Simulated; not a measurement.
# Eu4Pd2Ge6, a composed functional: a self-consistent calculation at fixed positions

Program: an electronic-structure code (development build), plane waves with its own PAW datasets. The cell is disordered. It was generated, and needn't be a real material.

## Input

Lengths are in Å, energies in eV and positions fractional. Keys for the starting density, mixing and convergence are left out.

```yaml
crystal:
  lattice:
    - [5.635829, 1.601237, -3.00657]
    - [-1.192755, 7.115556, -1.7214]
    - [5.270299, 0.993806, 4.863452]
  atoms:
    - { symbol: Eu, position: [0.795391, 0.910785, 0.250464] }
    - { symbol: Eu, position: [0.43561, 0.678186, 0.096023] }
    - { symbol: Eu, position: [0.1657, 0.149808, 0.35283] }
    - { symbol: Eu, position: [0.603242, 0.312206, 0.658315] }
    - { symbol: Pd, position: [0.593426, 0.032864, 0.942142] }
    - { symbol: Pd, position: [0.825276, 0.501176, 0.314168] }
    - { symbol: Ge, position: [0.143372, 0.501881, 0.655892] }
    - { symbol: Ge, position: [0.161184, 0.420982, 0.984034] }
    - { symbol: Ge, position: [0.058315, 0.799034, 0.519185] }
    - { symbol: Ge, position: [0.522616, 0.342338, 0.27315] }
    - { symbol: Ge, position: [0.681602, 0.717759, 0.673047] }
    - { symbol: Ge, position: [0.012999, 0.09176, 0.78566] }
kpoints:
  mp_grid: { grid: [3, 3, 3], shift: [0.0, 0.0, 0.0] }
magnetization:
  spin_polarized: false
scf:
  occupations: { method: cold, width: 0.1747 }
  lower_state_search: "off"
hamiltonian:
  pseudopotentials: { kind: paw }
  xc: { exchange: { rpw86: 0.22, pbe: 0.78 }, correlation: lda }
basis:
  ecutwfc: 420
```

## Result

- Free energy: -75482.9096 eV per cell, -6290.2425 eV per atom (its zero depends on the PAW datasets)
- Energy extrapolated to zero smearing: -75482.9651 eV per cell
- Valence electrons: 188
- k-points at the start of the run: 14
- Spin: not polarised

Electrons near each atom are the smooth valence density's integral over a sphere (radii in Å: Eu 1.40, Pd 1.40, Ge 1.40). The spheres may overlap, only waves up to 11 Å⁻¹ are summed, and the values aren't ionic charges.

| Atom | Electrons |
|---|---|
| Eu 1 | 14.76 |
| Eu 2 | 14.82 |
| Eu 3 | 14.83 |
| Eu 4 | 14.83 |
| Pd 5 | 17.22 |
| Pd 6 | 17.35 |
| Ge 7 | 12.88 |
| Ge 8 | 12.95 |
| Ge 9 | 13.01 |
| Ge 10 | 12.93 |
| Ge 11 | 12.93 |
| Ge 12 | 12.76 |

Long-wave Fourier components of the smooth valence density, as its integral over the cell times exp(-iG·r), in electrons:

| h k l | d, Å | Re | Im |
|---|---|---|---|
| 0 1 0 | 7.069 | -10.4 | -6.74 |
| 0 0 1 | 6.600 | -7.98 | -7.09 |
| 1 0 0 | 5.939 | 1.66 | 14.6 |
| 1 0 1 | 5.643 | -20.5 | -0.50 |
| 0 1 -1 | 5.498 | 8.13 | -6.70 |
| 1 1 0 | 5.310 | -7.68 | 15.6 |
| 1 1 1 | 4.544 | -20.7 | 4.34 |
| 0 1 1 | 4.349 | 11.2 | 1.66 |
| 1 -1 1 | 4.287 | -29.6 | 34.8 |
| 1 -1 0 | 4.041 | 16.2 | 6.14 |
| 1 1 -1 | 3.823 | -0.29 | 2.86 |
| 1 0 -1 | 3.748 | -27.7 | -10.2 |
| 0 2 0 | 3.534 | 10.0 | 3.72 |
| 1 0 2 | 3.527 | -2.33 | -12.5 |

This state isn't known to be the ground state.
